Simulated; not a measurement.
# SeRb2Cl6, PBE: a self-consistent calculation at fixed positions

Program: an electronic-structure code (development build), plane waves with its own PAW datasets. The cell is strained, with displaced atoms. It was generated, and needn't be a real material.

## Input

Lengths are in Å, energies in eV and positions fractional. Keys for the starting density, mixing and convergence are left out.

```yaml
crystal:
  lattice:
    - [0.002265, 4.991034, 5.131947]
    - [4.917701, 0.093244, 5.040968]
    - [4.918235, 4.900588, 0.092711]
  atoms:
    - { symbol: Se, position: [0.021624, 0.930568, 0.033015] }
    - { symbol: Rb, position: [0.279736, 0.175115, 0.301152] }
    - { symbol: Rb, position: [0.777332, 0.766288, 0.711093] }
    - { symbol: Cl, position: [0.759366, 0.260328, 0.225595] }
    - { symbol: Cl, position: [0.275239, 0.71885, 0.261552] }
    - { symbol: Cl, position: [0.271524, 0.728021, 0.792979] }
    - { symbol: Cl, position: [0.751553, 0.229007, 0.777731] }
    - { symbol: Cl, position: [0.259368, 0.237308, 0.747014] }
    - { symbol: Cl, position: [0.725887, 0.804897, 0.237687] }
kpoints:
  mp_grid: { grid: [3, 3, 3], shift: [0.0, 0.5, 0.0] }
magnetization:
  spin_polarized: false
scf:
  occupations: { method: fermi_dirac, width: 0.0205 }
  lower_state_search: "off"
hamiltonian:
  pseudopotentials: { kind: paw }
  xc: pbe
basis:
  ecutwfc: 420
```

## Result

- Free energy: -18489.4170 eV per cell, -2054.3797 eV per atom (its zero depends on the PAW datasets)
- Energy extrapolated to zero smearing: -18489.4170 eV per cell
- Valence electrons: 76
- k-points at the start of the run: 14
- Spin: not polarised

Electrons near each atom are the smooth valence density's integral over a sphere (radii in Å: Se 1.40, Rb 1.40, Cl 1.28). The spheres may overlap, only waves up to 11 Å⁻¹ are summed, and the values aren't ionic charges.

| Atom | Electrons |
|---|---|
| Se 1 | 14.94 |
| Rb 2 | 7.48 |
| Rb 3 | 7.46 |
| Cl 4 | 6.16 |
| Cl 5 | 6.17 |
| Cl 6 | 6.25 |
| Cl 7 | 6.15 |
| Cl 8 | 6.15 |
| Cl 9 | 6.26 |

Long-wave Fourier components of the smooth valence density, as the integral over the cell of the density times exp(-iG·r), in electrons:

| h k l | d, Å | Re | Im |
|---|---|---|---|
| 1 1 1 | 5.788 | 16.6 | 0.78 |
| 1 0 0 | 5.784 | 11.2 | -1.71 |
| 0 0 1 | 5.647 | 13.0 | -2.79 |
| 0 1 0 | 5.646 | 17.3 | 5.66 |
| 1 1 0 | 5.037 | 11.3 | 5.03 |
| 0 1 1 | 4.917 | 10.9 | 0.93 |
| 1 0 1 | 4.897 | 11.0 | -0.17 |
| 2 1 1 | 3.578 | 12.5 | -3.42 |
| 1 2 1 | 3.519 | 11.4 | 10.4 |
| 1 0 -1 | 3.518 | 12.5 | 0.13 |
| 1 1 2 | 3.471 | 13.2 | 0.85 |
| 1 -1 0 | 3.469 | 9.88 | -5.10 |
| 0 1 -1 | 3.448 | 9.10 | 8.54 |
| 2 2 1 | 3.055 | 11.3 | 4.08 |

This state isn't known to be the ground state.
